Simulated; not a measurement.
# ZrC3, PBEsol: a self-consistent calculation at fixed positions

Program: an electronic-structure code (development build), plane waves with its own PAW datasets. The cell is a known structure type with other elements put in, at an estimated volume. It was generated, and needn't be a real material.

## Input

Lengths are in Å, energies in eV and positions fractional. Keys for the starting density, mixing and convergence are left out.

```yaml
crystal:
  lattice:
    - [0.0, 3.237491, 0.0]
    - [3.237491, 0.0, 0.0]
    - [1.618746, 1.618746, -3.558305]
  atoms:
    - { symbol: Zr, position: [0.0, 0.0, 0.0] }
    - { symbol: C, position: [0.5, 0.5, 0.0] }
    - { symbol: C, position: [0.75, 0.25, 0.5] }
    - { symbol: C, position: [0.25, 0.75, 0.5] }
kpoints:
  mp_grid: { grid: [6, 6, 5], shift: [0.0, 0.0, 0.5] }
magnetization:
  spin_polarized: false
scf:
  occupations: { method: fermi_dirac }
  lower_state_search: "off"
hamiltonian:
  pseudopotentials: { kind: paw }
  xc: pbesol
basis:
  ecutwfc: 420
```

## Result

- Free energy: -4861.5955 eV per cell, -1215.3989 eV per atom (its zero depends on the PAW datasets)
- Energy extrapolated to zero smearing: -4861.5554 eV per cell
- Valence electrons: 24
- k-points at the start of the run: 55
- Spin: not polarised

Electrons near each atom are the smooth valence density's integral over a sphere (radii in Å: Zr 1.40, C 1.06). The spheres may overlap, only waves up to 11 Å⁻¹ are summed, and the values aren't ionic charges.

| Atom | Electrons |
|---|---|
| Zr 1 | 10.67 |
| C 2 | 3.58 |
| C 3 | 3.45 |
| C 4 | 3.45 |

Long-wave Fourier components of the smooth valence density, as its integral over the cell times exp(-iG·r), in electrons:

| h k l | d, Å | Re | Im |
|---|---|---|---|
| 0 0 1 | 3.558 | 4.55 | 0.00 |
| 0 1 0 | 2.947 | 3.62 | 0.00 |
| 0 1 1 | 2.947 | 3.62 | 0.00 |
| 1 0 0 | 2.947 | 3.62 | 0.00 |
| 1 0 1 | 2.947 | 3.62 | 0.00 |
| 1 1 1 | 2.289 | 2.49 | 0.00 |
| 1 -1 0 | 2.289 | 2.49 | 0.00 |
| 1 1 2 | 1.925 | 5.92 | 0.00 |
| 1 1 0 | 1.925 | 5.91 | 0.00 |
| 1 -1 1 | 1.925 | 5.92 | 0.00 |
| 1 -1 -1 | 1.925 | 5.92 | 0.00 |
| 0 1 2 | 1.913 | 1.76 | 0.00 |
| 0 1 -1 | 1.913 | 1.76 | 0.00 |
| 1 0 2 | 1.913 | 1.76 | 0.00 |

This state isn't known to be the ground state.
